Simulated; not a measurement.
# Ir4Sr2, a composed functional: a self-consistent calculation at fixed positions

Program: an electronic-structure code (development build), plane waves with its own PAW datasets. The cell is a known structure type with other elements put in, at an estimated volume. It was generated, and needn't be a real material.

## Input

Lengths are in Å, energies in eV and positions fractional. Keys for the starting density, mixing and convergence are left out.

```yaml
crystal:
  lattice:
    - [-2.31963263, 3.72946751, 3.99273078]
    - [4.63926525, 0.0, 0.0]
    - [2.31963263, 3.72946751, -3.99273078]
  atoms:
    - { symbol: Ir, position: [0.216, 0.165, 0.886] }
    - { symbol: Ir, position: [0.614, 0.165, 0.284] }
    - { symbol: Ir, position: [0.784, 0.835, 0.114] }
    - { symbol: Ir, position: [0.386, 0.835, 0.716] }
    - { symbol: Sr, position: [0.788, 0.538, 0.712] }
    - { symbol: Sr, position: [0.212, 0.462, 0.288] }
kpoints:
  mp_grid: { grid: [4, 5, 4], shift: [0.5, 0.5, 0.5] }
magnetization:
  spin_polarized: false
scf:
  occupations: { method: gaussian, width: 0.069 }
  lower_state_search: "off"
hamiltonian:
  pseudopotentials: { kind: paw }
  xc: { exchange: r2scan, correlation: pbe }
basis:
  ecutwfc: 500
```

## Result

- Free energy: -54894.3359 eV per cell, -9149.0560 eV per atom (its zero depends on the PAW datasets)
- Energy extrapolated to zero smearing: -54894.3174 eV per cell
- Valence electrons: 88
- k-points at the start of the run: 26
- Spin: not polarised

Electrons near each atom are the smooth valence density's integral over a sphere (radii in Å: Ir 1.40, Sr 1.40). The spheres may overlap, only waves up to 11 Å⁻¹ are summed, and the values aren't ionic charges.

| Atom | Electrons |
|---|---|
| Ir 1 | 15.79 |
| Ir 2 | 15.79 |
| Ir 3 | 15.79 |
| Ir 4 | 15.79 |
| Sr 5 | 8.10 |
| Sr 6 | 8.10 |

Long-wave Fourier components of the smooth valence density, as its integral over the cell times exp(-iG·r), in electrons:

| h k l | d, Å | Re | Im |
|---|---|---|---|
| 1 0 0 | 5.451 | -12.0 | 0.00 |
| 0 0 1 | 5.451 | 12.0 | 0.00 |
| 1 -1 -1 | 4.011 | 13.4 | 0.00 |
| 0 1 0 | 4.011 | 13.4 | 0.00 |
| 1 0 -1 | 3.993 | -13.0 | 0.00 |
| 1 0 1 | 3.729 | 26.6 | 0.00 |
| 1 1 0 | 2.804 | -14.1 | 0.00 |
| 1 -1 -2 | 2.804 | 14.1 | 0.00 |
| 2 -1 -1 | 2.804 | -14.1 | 0.00 |
| 0 1 -1 | 2.804 | 14.1 | 0.00 |
| 0 1 2 | 2.731 | 22.6 | 0.00 |
| 1 1 1 | 2.731 | 22.6 | 0.00 |
| 1 -1 1 | 2.731 | 22.6 | 0.00 |
| 2 -1 0 | 2.731 | 22.6 | 0.00 |

This state isn't known to be the ground state.
